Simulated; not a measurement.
# LuSb, PBE: a self-consistent calculation at fixed positions

Program: an electronic-structure code (development build), plane waves with its own PAW datasets. The cell is a known structure type with other elements put in, at an estimated volume. It was generated, and needn't be a real material.

## Input

Lengths are in Å, energies in eV and positions fractional. Keys for the starting density, mixing and convergence are left out.

```yaml
crystal:
  lattice:
    - [0.0, 2.943586, 2.943586]
    - [2.943586, 0.0, 2.943586]
    - [2.943586, 2.943586, 0.0]
  atoms:
    - { symbol: Lu, position: [0.0, 0.0, 0.0] }
    - { symbol: Sb, position: [0.5, 0.5, 0.5] }
kpoints:
  mp_grid: { grid: [5, 5, 5], shift: [0.0, 0.0, 0.0] }
magnetization:
  spin_polarized: false
scf:
  occupations: { method: fermi_dirac, width: 0.0893 }
  lower_state_search: "off"
hamiltonian:
  pseudopotentials: { kind: paw }
  xc: pbe
basis:
  ecutwfc: 420
```

## Result

- Free energy: -21218.7672 eV per cell, -10609.3836 eV per atom (its zero depends on the PAW datasets)
- Energy extrapolated to zero smearing: -21218.7613 eV per cell
- Valence electrons: 40
- k-points at the start of the run: 10
- Spin: not polarised

Electrons near each atom are the smooth valence density's integral over a sphere (radii in Å: Lu 1.40, Sb 1.40). The spheres may overlap, only waves up to 11 Å⁻¹ are summed, and the values aren't ionic charges.

| Atom | Electrons |
|---|---|
| Lu 1 | 22.94 |
| Sb 2 | 13.44 |

Long-wave Fourier components of the smooth valence density, as its integral over the cell times exp(-iG·r), in electrons:

| h k l | d, Å | Re | Im |
|---|---|---|---|
| 0 1 0 | 3.399 | 8.49 | 0.00 |
| 1 0 0 | 3.399 | 8.49 | 0.00 |
| 0 0 1 | 3.399 | 8.49 | 0.00 |
| 1 1 1 | 3.399 | 8.49 | 0.00 |
| 0 1 1 | 2.944 | 25.7 | 0.00 |
| 1 0 1 | 2.944 | 25.7 | 0.00 |
| 1 1 0 | 2.944 | 25.7 | 0.00 |
| 0 1 -1 | 2.081 | 19.2 | 0.00 |
| 1 0 -1 | 2.081 | 19.2 | 0.00 |
| 1 1 2 | 2.081 | 19.2 | 0.00 |
| 1 2 1 | 2.081 | 19.2 | 0.00 |
| 1 -1 0 | 2.081 | 19.2 | 0.00 |
| 2 1 1 | 2.081 | 19.2 | 0.00 |
| 0 2 1 | 1.775 | 6.04 | 0.00 |

This state isn't known to be the ground state.
